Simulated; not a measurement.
# BaCNi3, a composed functional: a self-consistent calculation at fixed positions

Program: an electronic-structure code (development build), plane waves with its own PAW datasets. The cell is a known structure type with other elements put in, at an estimated volume. It was generated, and needn't be a real material.

## Input

Lengths are in Å, energies in eV and positions fractional. Keys for the starting density, mixing and convergence are left out.

```yaml
crystal:
  lattice:
    - [4.231344, 0.0, 0.0]
    - [0.0, 4.231344, 0.0]
    - [0.0, 0.0, 4.231344]
  atoms:
    - { symbol: Ba, position: [0.0, 0.0, 0.0] }
    - { symbol: C, position: [0.5, 0.5, 0.5] }
    - { symbol: Ni, position: [0.0, 0.5, 0.5] }
    - { symbol: Ni, position: [0.5, 0.0, 0.5] }
    - { symbol: Ni, position: [0.5, 0.5, 0.0] }
kpoints:
  mp_grid: { grid: [3, 3, 3], shift: [0, 0, 0] }
magnetization:
  spin_polarized: false
scf:
  occupations: { method: fermi_dirac, width: 0.0672 }
hamiltonian:
  pseudopotentials: { kind: paw }
  xc: { exchange: pbesol, correlation: pbesol, exx: { coeff: 0.385 } }
basis:
  ecutwfc: 420
```

## Result

The hybrid ran on the mesh above. Its free energy and density were then corrected to a 4×4×4 mesh, by adding the change that a PBEsol run showed between the two meshes.

- Free energy: -23604.3717 eV per cell, -4720.8743 eV per atom (its zero depends on the PAW datasets)
- Valence electrons: 68
- k-points at the start of the run: 4
- Spin: not polarised

Electrons near each atom are the smooth valence density's integral over a sphere (radii in Å: Ba 1.40, C 1.06, Ni 1.38). The spheres may overlap, only waves up to 11 Å⁻¹ are summed, and the values aren't ionic charges.

| Atom | Electrons |
|---|---|
| Ba 1 | 7.38 |
| C 2 | 3.59 |
| Ni 3 | 17.66 |
| Ni 4 | 17.66 |
| Ni 5 | 17.66 |

Long-wave Fourier components of the smooth valence density, as its integral over the cell times exp(-iG·r), in electrons:

| h k l | d, Å | Re | Im |
|---|---|---|---|
| 0 0 1 | 4.231 | -13.0 | 0.00 |
| 0 1 0 | 4.231 | -13.0 | 0.00 |
| 1 0 0 | 4.231 | -13.0 | 0.00 |
| 0 1 1 | 2.992 | -8.07 | 0.00 |
| 0 1 -1 | 2.992 | -8.07 | 0.00 |
| 1 0 1 | 2.992 | -8.07 | 0.00 |
| 1 0 -1 | 2.992 | -8.07 | 0.00 |
| 1 1 0 | 2.992 | -8.07 | 0.00 |
| 1 -1 0 | 2.992 | -8.07 | 0.00 |
| 1 1 1 | 2.443 | 37.1 | 0.00 |
| 1 1 -1 | 2.443 | 37.1 | 0.00 |
| 1 -1 1 | 2.443 | 37.1 | 0.00 |
| 1 -1 -1 | 2.443 | 37.1 | 0.00 |
| 0 0 2 | 2.116 | 35.6 | 0.00 |

This state isn't known to be the ground state.
